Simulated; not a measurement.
# Th2Te2, r2SCAN: a self-consistent calculation at fixed positions

Program: an electronic-structure code (development build), plane waves with its own PAW datasets. The cell is a known structure type with other elements put in, at an estimated volume, with no exact symmetry. It was generated, and needn't be a real material.

## Input

Lengths are in Å, energies in eV and positions fractional. Keys for the starting density, mixing and convergence are left out.

```yaml
crystal:
  lattice:
    - [7.60380284, 0.00609986, 0.01249574]
    - [0.00304942, 3.83381595, 0.00916551]
    - [0.00624787, 0.00916551, 3.82445682]
  atoms:
    - { symbol: Th, position: [0.008915, 0.021498, 0.038421] }
    - { symbol: Th, position: [0.473157, 0.042642, 0.998446] }
    - { symbol: Te, position: [0.240896, 0.508286, 0.512115] }
    - { symbol: Te, position: [0.761393, 0.531651, 0.493384] }
kpoints:
  mp_grid: { grid: [3, 5, 5], shift: [0.5, 0.0, 0.0] }
magnetization:
  spin_polarized: false
scf:
  occupations: { method: fermi_dirac, width: 0.103 }
  lower_state_search: "off"
hamiltonian:
  pseudopotentials: { kind: paw }
  xc: r2scan
basis:
  ecutwfc: 500
```

## Result

- Free energy: -40483.2834 eV per cell, -10120.8209 eV per atom (its zero depends on the PAW datasets)
- Energy extrapolated to zero smearing: -40483.2324 eV per cell
- Valence electrons: 56
- k-points at the start of the run: 38
- Spin: not polarised

Electrons near each atom are the smooth valence density's integral over a sphere (radii in Å: Th 1.40, Te 1.40). The spheres may overlap, only waves up to 11 Å⁻¹ are summed, and the values aren't ionic charges.

| Atom | Electrons |
|---|---|
| Th 1 | 8.60 |
| Th 2 | 8.56 |
| Te 3 | 14.37 |
| Te 4 | 14.27 |

Long-wave Fourier components of the smooth valence density, as its integral over the cell times exp(-iG·r), in electrons:

| h k l | d, Å | Re | Im |
|---|---|---|---|
| 1 0 0 | 7.604 | 2.01 | -2.22 |
| 0 1 0 | 3.834 | -11.2 | 0.50 |
| 0 0 1 | 3.824 | -11.3 | -0.96 |
| 2 0 0 | 3.802 | -11.3 | 1.61 |
| 1 1 0 | 3.425 | -2.93 | -0.14 |
| 1 -1 0 | 3.421 | 0.70 | -1.72 |
| 1 0 1 | 3.421 | -0.23 | -2.37 |
| 1 0 -1 | 3.412 | -2.57 | 0.03 |
| 0 1 1 | 2.714 | 22.5 | -4.28 |
| 2 1 0 | 2.702 | 22.3 | -2.83 |
| 0 1 -1 | 2.701 | 22.5 | -2.30 |
| 2 0 1 | 2.701 | 22.5 | -0.56 |
| 2 -1 0 | 2.697 | 22.2 | 3.60 |
| 2 0 -1 | 2.692 | 22.3 | 1.36 |

This state isn't known to be the ground state.
